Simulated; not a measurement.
# P2I4, a composed functional: a self-consistent calculation at fixed positions

Program: an electronic-structure code (development build), plane waves with its own PAW datasets. The cell is strained, with displaced atoms. It was generated, and needn't be a real material.

## Input

Lengths are in Å, energies in eV and positions fractional. Keys for the starting density, mixing and convergence are left out.

```yaml
crystal:
  lattice:
    - [4.432474, 0.014837, 0.009612]
    - [1.023856, 6.90734, -0.019076]
    - [2.04831, 0.874656, 6.995205]
  atoms:
    - { symbol: P, position: [0.622392, 0.113451, 0.984657] }
    - { symbol: P, position: [0.35584, 0.867642, 0.057209] }
    - { symbol: I, position: [0.454078, 0.238595, 0.653942] }
    - { symbol: I, position: [0.557791, 0.784925, 0.341621] }
    - { symbol: I, position: [0.204926, 0.319927, 0.194777] }
    - { symbol: I, position: [0.847672, 0.680497, 0.78804] }
kpoints:
  mp_grid: { grid: [4, 3, 3], shift: [0.0, 0.0, 0.0] }
magnetization:
  spin_polarized: false
scf:
  occupations: { method: fermi_dirac }
  lower_state_search: "off"
hamiltonian:
  pseudopotentials: { kind: paw }
  xc: { exchange: pbe, correlation: pbe }
basis:
  ecutwfc: 420
```

## Result

- Free energy: -31562.7609 eV per cell, -5260.4602 eV per atom (its zero depends on the PAW datasets)
- Energy extrapolated to zero smearing: -31562.7603 eV per cell
- Valence electrons: 78
- k-points at the start of the run: 19
- Spin: not polarised

Electrons near each atom are the smooth valence density's integral over a sphere (radii in Å: P 1.39, I 1.40). The spheres may overlap, only waves up to 11 Å⁻¹ are summed, and the values aren't ionic charges.

| Atom | Electrons |
|---|---|
| P 1 | 4.44 |
| P 2 | 4.43 |
| I 3 | 15.00 |
| I 4 | 15.07 |
| I 5 | 15.07 |
| I 6 | 14.98 |

Long-wave Fourier components of the smooth valence density, as its integral over the cell times exp(-iG·r), in electrons:

| h k l | d, Å | Re | Im |
|---|---|---|---|
| 0 0 1 | 6.993 | -0.29 | -0.69 |
| 0 1 0 | 6.854 | -2.69 | -0.01 |
| 0 1 1 | 5.218 | -1.16 | -3.08 |
| 0 1 -1 | 4.625 | -0.95 | 1.74 |
| 1 0 0 | 4.227 | -17.0 | -1.16 |
| 1 0 1 | 4.133 | -2.97 | 1.89 |
| 1 1 1 | 3.861 | -19.9 | 1.94 |
| 1 1 0 | 3.792 | -34.1 | 5.19 |
| 0 0 2 | 3.497 | -23.7 | -3.39 |
| 1 -1 0 | 3.430 | 13.8 | -2.22 |
| 0 2 0 | 3.427 | -35.3 | 3.18 |
| 1 -1 1 | 3.287 | 31.6 | -0.89 |
| 0 1 2 | 3.278 | -20.4 | -0.19 |
| 1 0 -1 | 3.256 | 24.6 | -5.35 |

This state isn't known to be the ground state.
